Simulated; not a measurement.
# Eu2Ge2Se8Cd2, PBE: a self-consistent calculation at fixed positions

Program: an electronic-structure code (development build), plane waves with its own PAW datasets. The cell is disordered. It was generated, and needn't be a real material.

## Input

Lengths are in Å, energies in eV and positions fractional. Keys for the starting density, mixing and convergence are left out.

```yaml
crystal:
  lattice:
    - [7.710894, -1.143583, 0.9679]
    - [-1.035516, 6.7443, -1.697737]
    - [-0.652078, 1.112019, 7.840186]
  atoms:
    - { symbol: Eu, position: [0.145826, 0.409282, 0.541848] }
    - { symbol: Eu, position: [0.52154, 0.753394, 0.862289] }
    - { symbol: Ge, position: [0.712538, 0.228195, 0.372962] }
    - { symbol: Ge, position: [0.39801, 0.166349, 0.793776] }
    - { symbol: Se, position: [0.996761, 0.575753, 0.197261] }
    - { symbol: Se, position: [0.96479, 0.052939, 0.208617] }
    - { symbol: Se, position: [0.745523, 0.429681, 0.707803] }
    - { symbol: Se, position: [0.740851, 0.237821, 0.011693] }
    - { symbol: Se, position: [0.584333, 0.507041, 0.206253] }
    - { symbol: Se, position: [0.234279, 0.365396, 0.054507] }
    - { symbol: Se, position: [0.467211, 0.845914, 0.45391] }
    - { symbol: Se, position: [0.338199, 0.11896, 0.281793] }
    - { symbol: Cd, position: [0.990666, 0.022879, 0.826765] }
    - { symbol: Cd, position: [0.828106, 0.77269, 0.482735] }
kpoints:
  mp_grid: { grid: [3, 3, 3], shift: [0.0, 0.0, 0.0] }
magnetization:
  spin_polarized: false
scf:
  occupations: { method: fermi_dirac }
  lower_state_search: "off"
hamiltonian:
  pseudopotentials: { kind: paw }
  xc: pbe
basis:
  ecutwfc: 420
```

## Result

- Free energy: -86372.0037 eV per cell, -6169.4288 eV per atom (its zero depends on the PAW datasets)
- Energy extrapolated to zero smearing: -86370.9739 eV per cell
- Valence electrons: 230
- k-points at the start of the run: 14
- Spin: not polarised

Electrons near each atom are the smooth valence density's integral over a sphere (radii in Å: Eu 1.40, Ge 1.40, Se 1.40, Cd 1.40). The spheres may overlap, only waves up to 11 Å⁻¹ are summed, and the values aren't ionic charges.

| Atom | Electrons |
|---|---|
| Eu 1 | 14.59 |
| Eu 2 | 14.59 |
| Ge 3 | 12.47 |
| Ge 4 | 12.45 |
| Se 5 | 14.74 |
| Se 6 | 14.78 |
| Se 7 | 14.83 |
| Se 8 | 14.77 |
| Se 9 | 14.74 |
| Se 10 | 14.78 |
| Se 11 | 14.76 |
| Se 12 | 14.71 |
| Cd 13 | 18.63 |
| Cd 14 | 18.57 |

Long-wave Fourier components of the smooth valence density, as the integral over the cell of the density times exp(-iG·r), in electrons:

| h k l | d, Å | Re | Im |
|---|---|---|---|
| 0 0 1 | 7.912 | 0.28 | -20.5 |
| 1 0 0 | 7.458 | 2.45 | 22.8 |
| 0 1 0 | 6.649 | 0.20 | -28.5 |
| 1 -1 0 | 5.981 | 17.9 | -0.53 |
| 1 0 -1 | 5.450 | 4.58 | -2.70 |
| 1 0 1 | 5.403 | 0.45 | -13.8 |
| 0 1 -1 | 5.332 | 4.06 | -34.8 |
| 1 -1 1 | 4.950 | 3.58 | 10.3 |
| 0 1 1 | 4.878 | -6.34 | -18.8 |
| 1 -1 -1 | 4.610 | 16.6 | 0.33 |
| 1 1 0 | 4.334 | -7.55 | -11.8 |
| 0 0 2 | 3.956 | -16.4 | 13.6 |
| 1 1 -1 | 3.907 | 17.1 | -3.18 |
| 2 -1 0 | 3.800 | 40.3 | -5.18 |

This state isn't known to be the ground state. Spin polarisation was switched off, and a magnetic state may lie much lower.
